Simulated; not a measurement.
# BRh3Dy, PBE: a self-consistent calculation at fixed positions

Program: an electronic-structure code (development build), plane waves with its own PAW datasets. The cell matches entry 1511092 of the Crystallography Open Database, at 1.006 times its volume per atom.

## Input

Lengths are in Å, energies in eV and positions fractional. Keys for the starting density, mixing and convergence are left out.

```yaml
crystal:
  lattice:
    - [4.176708, 0.0, 0.0]
    - [0.0, 4.176708, 0.0]
    - [0.0, 0.0, 4.176708]
  atoms:
    - { symbol: B, position: [0.5, 0.5, 0.5] }
    - { symbol: Rh, position: [0.0, 0.5, 0.5] }
    - { symbol: Rh, position: [0.5, 0.0, 0.5] }
    - { symbol: Rh, position: [0.5, 0.5, 0.0] }
    - { symbol: Dy, position: [0.0, 0.0, 0.0] }
kpoints:
  mp_grid: { grid: [4, 4, 4], shift: [0.5, 0.5, 0.5] }
magnetization:
  spin_polarized: false
scf:
  occupations: { method: fermi_dirac, width: 0.0149 }
  lower_state_search: "off"
hamiltonian:
  pseudopotentials: { kind: paw }
  xc: pbe
basis:
  ecutwfc: 420
```

## Result

- Free energy: -29968.9529 eV per cell, -5993.7906 eV per atom (its zero depends on the PAW datasets)
- Energy extrapolated to zero smearing: -29968.9307 eV per cell
- Valence electrons: 74
- k-points at the start of the run: 4
- Spin: not polarised

Electrons near each atom are the smooth valence density's integral over a sphere (radii in Å: B 1.15, Rh 1.40, Dy 1.40). The spheres may overlap, only waves up to 11 Å⁻¹ are summed, and the values aren't ionic charges.

| Atom | Electrons |
|---|---|
| B 1 | 3.47 |
| Rh 2 | 16.46 |
| Rh 3 | 16.46 |
| Rh 4 | 16.46 |
| Dy 5 | 18.02 |

Long-wave Fourier components of the smooth valence density, as its integral over the cell times exp(-iG·r), in electrons:

| h k l | d, Å | Re | Im |
|---|---|---|---|
| 0 0 1 | 4.177 | 0.12 | 0.00 |
| 0 1 0 | 4.177 | 0.12 | 0.00 |
| 1 0 0 | 4.177 | 0.12 | 0.00 |
| 0 1 1 | 2.953 | 3.23 | 0.00 |
| 0 1 -1 | 2.953 | 3.23 | 0.00 |
| 1 0 1 | 2.953 | 3.23 | 0.00 |
| 1 0 -1 | 2.953 | 3.23 | 0.00 |
| 1 1 0 | 2.953 | 3.23 | 0.00 |
| 1 -1 0 | 2.953 | 3.23 | 0.00 |
| 1 1 1 | 2.411 | 35.4 | 0.00 |
| 1 1 -1 | 2.411 | 35.4 | 0.00 |
| 1 -1 1 | 2.411 | 35.4 | 0.00 |
| 1 -1 -1 | 2.411 | 35.4 | 0.00 |
| 0 0 2 | 2.088 | 30.9 | 0.00 |

A later search on this cell and these settings reached a state 10.0 meV per atom lower, so the state above isn't the ground state.
